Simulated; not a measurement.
# MnCo, PBE: a self-consistent calculation at fixed positions

Program: an electronic-structure code (development build), plane waves with its own PAW datasets. The cell is a known structure type with other elements put in, at an estimated volume, with no exact symmetry. It was generated, and needn't be a real material.

## Input

Lengths are in Å, energies in eV and positions fractional. Keys for the starting density, mixing and convergence are left out.

```yaml
crystal:
  lattice:
    - [2.6666052, -0.09704889, 0.16000734]
    - [-1.2981951, 2.3715667, -0.07563592]
    - [-0.07548964, -0.01645133, 4.25777206]
  atoms:
    - { symbol: Mn, position: [0.337749956, 0.657360761, 0.268384976], spin: 3.02, spin_axis: [0.0, 0.0, 1.0] }
    - { symbol: Co, position: [0.643719721, 0.345470706, 0.757134501], spin: 2.01, spin_axis: [1.0, 0.0, 0.0] }
kpoints:
  mp_grid: { grid: [8, 8, 4], shift: [0.5, 0.5, 0.0] }
magnetization:
  noncollinear: true
  spin_orbit: false
scf:
  occupations: { method: fermi_dirac, width: 0.0446 }
hamiltonian:
  pseudopotentials: { kind: paw }
  xc: pbe
basis:
  ecutwfc: 420
```

## Result

The moments were held by a constraint that the input above leaves out: spin_locking {"lock_directions": true}.

- Free energy: -9024.2226 eV per cell, -4512.1113 eV per atom (its zero depends on the PAW datasets)
- Energy extrapolated to zero smearing: -9024.2092 eV per cell
- Valence electrons: 32
- k-points at the start of the run: 128
- Spin: spinor wavefunctions
- Total spin moment of the cell: about (1.4, 0.0, 3.0) μB

Electrons near each atom are the smooth valence density's integral over a sphere (radii in Å: Mn 1.40, Co 1.39). The spheres may overlap, only waves up to 11 Å⁻¹ are summed, and the values aren't ionic charges. The spin moments are the program's own, under a smooth weight round each atom that overlaps its neighbours', so an atom can show some of a neighbour's spin and they needn't add up to the total.

| Atom | Electrons | Spin moment (x, y, z), μB |
|---|---|---|
| Mn 1 | 14.54 | 0.00, 0.00, 2.76 |
| Co 2 | 16.61 | 1.46, 0.00, 0.04 |

Long-wave Fourier components of the smooth valence density, as its integral over the cell times exp(-iG·r), in electrons:

| h k l | d, Å | Re | Im |
|---|---|---|---|
| 0 0 1 | 4.255 | -0.77 | 2.24 |
| 1 -1 0 | 2.336 | -6.88 | -2.47 |
| 0 1 0 | 2.323 | -10.8 | -1.69 |
| 1 0 0 | 2.294 | -11.0 | 1.12 |
| 0 0 2 | 2.127 | -17.7 | 2.71 |
| 1 -1 1 | 2.081 | 16.6 | -0.88 |
| 1 0 1 | 2.050 | -13.9 | -0.92 |
| 0 1 -1 | 2.040 | -14.0 | 0.19 |
| 0 1 1 | 2.038 | 14.5 | -2.37 |
| 1 -1 -1 | 2.016 | -15.7 | -1.52 |
| 1 0 -1 | 1.990 | 13.9 | 3.04 |
| 1 -1 2 | 1.603 | 4.14 | 1.42 |
| 1 0 2 | 1.588 | 8.17 | -2.31 |
| 0 1 -2 | 1.570 | 7.74 | 2.68 |
